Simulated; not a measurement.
# O4Li2Ti2, r2SCAN: a self-consistent calculation at fixed positions

Program: an electronic-structure code (development build), plane waves with its own PAW datasets. The cell is a known structure type with other elements put in, at an estimated volume. It was generated, and needn't be a real material.

## Input

Lengths are in Å, energies in eV and positions fractional. Keys for the starting density, mixing and convergence are left out.

```yaml
crystal:
  lattice:
    - [2.60091879, 0.0, 0.0]
    - [2.60023749, 9.93066374, 0.0]
    - [1.29905861, -0.03177305, 3.00681582]
  atoms:
    - { symbol: O, position: [0.425, 0.115, 0.92] }
    - { symbol: O, position: [0.425, 0.615, 0.92] }
    - { symbol: O, position: [0.575, 0.385, 0.08] }
    - { symbol: O, position: [0.575, 0.885, 0.08] }
    - { symbol: Li, position: [0.0, 0.25, 0.5] }
    - { symbol: Li, position: [0.0, 0.75, 0.5] }
    - { symbol: Ti, position: [0.0, 0.0, 0.0] }
    - { symbol: Ti, position: [0.0, 0.5, 0.0] }
kpoints:
  mp_grid: { grid: [8, 2, 6], shift: [0.5, 0.5, 0.5] }
magnetization:
  spin_polarized: true
scf:
  occupations: { method: fermi_dirac }
hamiltonian:
  pseudopotentials: { kind: paw }
  xc: r2scan
basis:
  ecutwfc: 500
```

## Result

- Free energy: -7699.4322 eV per cell, -962.4290 eV per atom (its zero depends on the PAW datasets)
- Energy extrapolated to zero smearing: -7699.4009 eV per cell
- Valence electrons: 54
- k-points at the start of the run: 48
- Spin: collinear, with every site's spin moment under 0.01 μB

Electrons near each atom are the smooth valence density's integral over a sphere (radii in Å: O 0.95, Li 1.40, Ti 1.40). The spheres may overlap, only waves up to 11 Å⁻¹ are summed, and the values aren't ionic charges.

| Atom | Electrons |
|---|---|
| O 1 | 5.96 |
| O 2 | 5.96 |
| O 3 | 5.96 |
| O 4 | 5.96 |
| Li 5 | 2.91 |
| Li 6 | 2.91 |
| Ti 7 | 13.59 |
| Ti 8 | 13.59 |

Long-wave Fourier components of the smooth valence density, as the integral over the cell of the density times exp(-iG·r), in electrons:

| h k l | d, Å | Re | Im |
|---|---|---|---|
| 0 2 0 | 4.965 | 17.4 | 0.00 |
| 0 0 1 | 3.007 | 26.9 | 0.00 |
| 0 2 -1 | 2.584 | 10.1 | 0.00 |
| 0 2 1 | 2.560 | 25.6 | 0.00 |
| 0 4 0 | 2.482 | 0.52 | 0.00 |
| 1 2 0 | 2.324 | -0.12 | 0.00 |
| 1 0 1 | 2.323 | -0.13 | 0.00 |
| 1 0 0 | 2.319 | 1.67 | 0.00 |
| 1 2 1 | 2.318 | 1.66 | 0.00 |
| 1 4 0 | 1.940 | 21.0 | 0.00 |
| 1 -2 1 | 1.940 | 21.0 | 0.00 |
| 1 -2 0 | 1.933 | 10.2 | 0.00 |
| 1 4 1 | 1.932 | 10.2 | 0.00 |
| 0 4 -1 | 1.924 | -5.04 | 0.00 |

This state isn't known to be the ground state.
